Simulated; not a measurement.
# Mn2SeS3Cs4, r2SCAN: a self-consistent calculation at fixed positions

Program: an electronic-structure code (development build), plane waves with its own PAW datasets. The cell is a crystal's, with a point defect. It was generated, and needn't be a real material.

## Input

Lengths are in Å, energies in eV and positions fractional. Keys for the starting density, mixing and convergence are left out.

```yaml
crystal:
  lattice:
    - [0.131031, -0.066288, 6.469331]
    - [7.388601, -0.111146, 0.155035]
    - [3.52787, 6.666079, -3.228361]
  atoms:
    - { symbol: Mn, position: [0.222748, 0.980811, 0.989716] }
    - { symbol: Mn, position: [0.727935, 0.023844, 0.978776] }
    - { symbol: Se, position: [0.921527, 0.246108, 0.841034] }
    - { symbol: S, position: [0.091848, 0.718532, 0.212801] }
    - { symbol: S, position: [0.612756, 0.083671, 0.213602] }
    - { symbol: S, position: [0.409847, 0.92613, 0.822089] }
    - { symbol: Cs, position: [0.155234, 0.203233, 0.298941] }
    - { symbol: Cs, position: [0.903494, 0.791825, 0.72775] }
    - { symbol: Cs, position: [0.371863, 0.491337, 0.696197] }
    - { symbol: Cs, position: [0.665878, 0.504508, 0.310075] }
kpoints:
  mp_grid: { grid: [3, 3, 3], shift: [0.0, 0.0, 0.0] }
magnetization:
  spin_polarized: false
scf:
  occupations: { method: fermi_dirac }
  lower_state_search: "off"
hamiltonian:
  pseudopotentials: { kind: paw }
  xc: r2scan
total_charge: -1
basis:
  ecutwfc: 500
```

## Result

- Free energy: -38745.0917 eV per cell, -3874.5092 eV per atom (its zero depends on the PAW datasets)
- Energy extrapolated to zero smearing: -38744.9362 eV per cell
- Valence electrons: 101
- k-points at the start of the run: 14
- Spin: not polarised

Electrons near each atom are the smooth valence density's integral over a sphere (radii in Å: Mn 1.40, Se 1.40, S 1.32, Cs 1.40). The spheres may overlap, only waves up to 11 Å⁻¹ are summed, and the values aren't ionic charges.

| Atom | Electrons |
|---|---|
| Mn 1 | 14.56 |
| Mn 2 | 14.51 |
| Se 3 | 15.36 |
| S 4 | 5.33 |
| S 5 | 5.28 |
| S 6 | 5.45 |
| Cs 7 | 6.73 |
| Cs 8 | 6.74 |
| Cs 9 | 6.73 |
| Cs 10 | 6.72 |

Long-wave Fourier components of the smooth valence density, as its integral over the cell times exp(-iG·r), in electrons:

| h k l | d, Å | Re | Im |
|---|---|---|---|
| 0 0 1 | 6.685 | 32.3 | 9.89 |
| 0 1 0 | 6.544 | 25.9 | -10.4 |
| 0 1 1 | 6.383 | 34.6 | -2.09 |
| 1 0 -1 | 5.866 | 9.31 | -3.83 |
| 1 0 0 | 5.775 | 10.5 | 3.99 |
| 1 1 0 | 4.964 | 9.48 | -6.40 |
| 1 -1 -1 | 4.768 | 1.17 | 7.64 |
| 1 1 -1 | 4.054 | 1.64 | -10.3 |
| 1 1 1 | 3.920 | 9.38 | 1.09 |
| 1 -1 0 | 3.890 | -5.40 | 5.99 |
| 1 -1 -2 | 3.874 | 6.24 | 3.67 |
| 0 1 -1 | 3.866 | 25.0 | -8.39 |
| 0 1 2 | 3.767 | 37.0 | 8.39 |
| 1 0 -2 | 3.704 | 3.05 | -9.57 |

This state isn't known to be the ground state.
